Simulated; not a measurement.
# CaCd2Sb2, PBE: a self-consistent calculation at fixed positions

Program: an electronic-structure code (development build), plane waves with its own PAW datasets. The cell is a crystal's, with a point defect. It was generated, and needn't be a real material.

## Input

Lengths are in Å, energies in eV and positions fractional. Keys for the starting density, mixing and convergence are left out.

```yaml
crystal:
  lattice:
    - [2.263238, 3.915842, -0.046723]
    - [-2.559402, 4.086832, -0.170056]
    - [0.201539, -0.204521, 7.556017]
  atoms:
    - { symbol: Ca, position: [0.327026, 0.345419, 0.633677] }
    - { symbol: Cd, position: [0.63333, 0.64283, 0.38193] }
    - { symbol: Sb, position: [0.272305, 0.333403, 0.22271] }
    - { symbol: Sb, position: [0.647445, 0.683054, 0.739103] }
    - { symbol: Cd, position: [0.990379, 0.039312, 0.990485] }
kpoints:
  mp_grid: { grid: [5, 4, 3], shift: [0.5, 0.0, 0.5] }
magnetization:
  spin_polarized: false
scf:
  occupations: { method: fermi_dirac, width: 0.0298 }
  lower_state_search: "off"
hamiltonian:
  pseudopotentials: { kind: paw }
  xc: pbe
basis:
  ecutwfc: 420
```

## Result

- Free energy: -31295.3847 eV per cell, -6259.0769 eV per atom (its zero depends on the PAW datasets)
- Energy extrapolated to zero smearing: -31295.3833 eV per cell
- Valence electrons: 80
- k-points at the start of the run: 31
- Spin: not polarised

Electrons near each atom are the smooth valence density's integral over a sphere (radii in Å: Ca 1.40, Cd 1.40, Sb 1.40). The spheres may overlap, only waves up to 11 Å⁻¹ are summed, and the values aren't ionic charges.

| Atom | Electrons |
|---|---|
| Ca 1 | 8.63 |
| Cd 2 | 18.80 |
| Sb 3 | 13.15 |
| Sb 4 | 13.33 |
| Cd 5 | 18.55 |

Long-wave Fourier components of the smooth valence density, as its integral over the cell times exp(-iG·r), in electrons:

| h k l | d, Å | Re | Im |
|---|---|---|---|
| 0 0 1 | 7.541 | 0.33 | -4.68 |
| 0 1 0 | 4.253 | -8.74 | 3.35 |
| 1 0 0 | 3.996 | -6.13 | 4.48 |
| 1 1 0 | 3.990 | -4.25 | -15.2 |
| 0 1 -1 | 3.822 | 30.2 | -16.6 |
| 0 0 2 | 3.770 | -4.64 | 5.48 |
| 1 1 -1 | 3.604 | 16.3 | 2.73 |
| 0 1 1 | 3.597 | 17.2 | -5.57 |
| 1 0 1 | 3.554 | 17.9 | -5.05 |
| 1 0 -1 | 3.509 | 30.4 | -6.42 |
| 1 1 1 | 3.454 | 18.1 | 9.12 |
| 0 1 -2 | 2.926 | 35.7 | -1.04 |
| 1 1 -2 | 2.813 | 4.57 | -6.27 |
| 1 0 2 | 2.764 | 2.16 | -0.23 |

This state isn't known to be the ground state.
